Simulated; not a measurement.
# Ce4As4, PBE: a self-consistent calculation at fixed positions

Program: an electronic-structure code (development build), plane waves with its own PAW datasets. The cell is strained, with displaced atoms. It was generated, and needn't be a real material.

## Input

Lengths are in Å, energies in eV and positions fractional. Keys for the starting density, mixing and convergence are left out.

```yaml
crystal:
  lattice:
    - [-3.128772, 0.030571, 3.080433]
    - [2.988922, -6.020974, 2.879441]
    - [3.188327, 6.28152, 3.201129]
  atoms:
    - { symbol: Ce, position: [0.993619, 0.99538, 0.98308] }
    - { symbol: Ce, position: [0.006921, 0.492117, 0.477811] }
    - { symbol: Ce, position: [0.53837, 0.015337, 0.486784] }
    - { symbol: Ce, position: [0.455526, 0.49781, 0.017231] }
    - { symbol: As, position: [0.034885, 0.270447, 0.739552] }
    - { symbol: As, position: [0.964684, 0.721643, 0.219391] }
    - { symbol: As, position: [0.474128, 0.27069, 0.258631] }
    - { symbol: As, position: [0.486156, 0.763536, 0.767228] }
kpoints:
  mp_grid: { grid: [4, 3, 3], shift: [0.0, 0.5, 0.5] }
magnetization:
  spin_polarized: true
scf:
  occupations: { method: fermi_dirac }
hamiltonian:
  pseudopotentials: { kind: paw }
  xc: pbe
basis:
  ecutwfc: 420
```

## Result

- Free energy: -45737.5203 eV per cell, -5717.1900 eV per atom (its zero depends on the PAW datasets)
- Energy extrapolated to zero smearing: -45737.1158 eV per cell
- Valence electrons: 108
- k-points at the start of the run: 19
- Spin: collinear
- Total spin moment of the cell: about 3.4 μB

Electrons near each atom are the smooth valence density's integral over a sphere (radii in Å: Ce 1.40, As 1.40). The spheres may overlap, only waves up to 11 Å⁻¹ are summed, and the values aren't ionic charges. The spin moments are the program's own, from other spheres that don't overlap.

| Atom | Electrons | Spin moment, μB |
|---|---|---|
| Ce 1 | 9.26 | 0.81 |
| Ce 2 | 9.28 | 0.76 |
| Ce 3 | 9.23 | 0.91 |
| Ce 4 | 9.32 | 0.65 |
| As 5 | 14.12 | -0.04 |
| As 6 | 14.18 | -0.04 |
| As 7 | 14.22 | -0.03 |
| As 8 | 14.09 | -0.04 |

Long-wave Fourier components of the smooth valence density, as its integral over the cell times exp(-iG·r), in electrons:

| h k l | d, Å | Re | Im |
|---|---|---|---|
| 0 0 1 | 7.285 | 2.54 | -2.03 |
| 0 1 0 | 6.883 | -4.92 | -1.30 |
| 0 1 -1 | 6.142 | 0.37 | 1.08 |
| 1 0 0 | 4.390 | 0.10 | -3.38 |
| 0 1 1 | 4.327 | -0.59 | 11.5 |
| 0 1 -2 | 3.791 | 2.38 | -2.87 |
| 1 0 -1 | 3.768 | -3.14 | -3.16 |
| 1 0 1 | 3.752 | 4.88 | -0.96 |
| 1 -1 0 | 3.737 | 2.79 | 3.47 |
| 1 1 0 | 3.666 | -8.64 | 3.96 |
| 0 0 2 | 3.642 | -20.7 | 0.57 |
| 0 2 -1 | 3.618 | 4.03 | 2.19 |
| 1 -1 1 | 3.597 | -20.9 | -4.22 |
| 1 1 -1 | 3.547 | -21.2 | -1.11 |

This state isn't known to be the ground state. An open f shell has many self-consistent states, and a run often ends in a higher one.
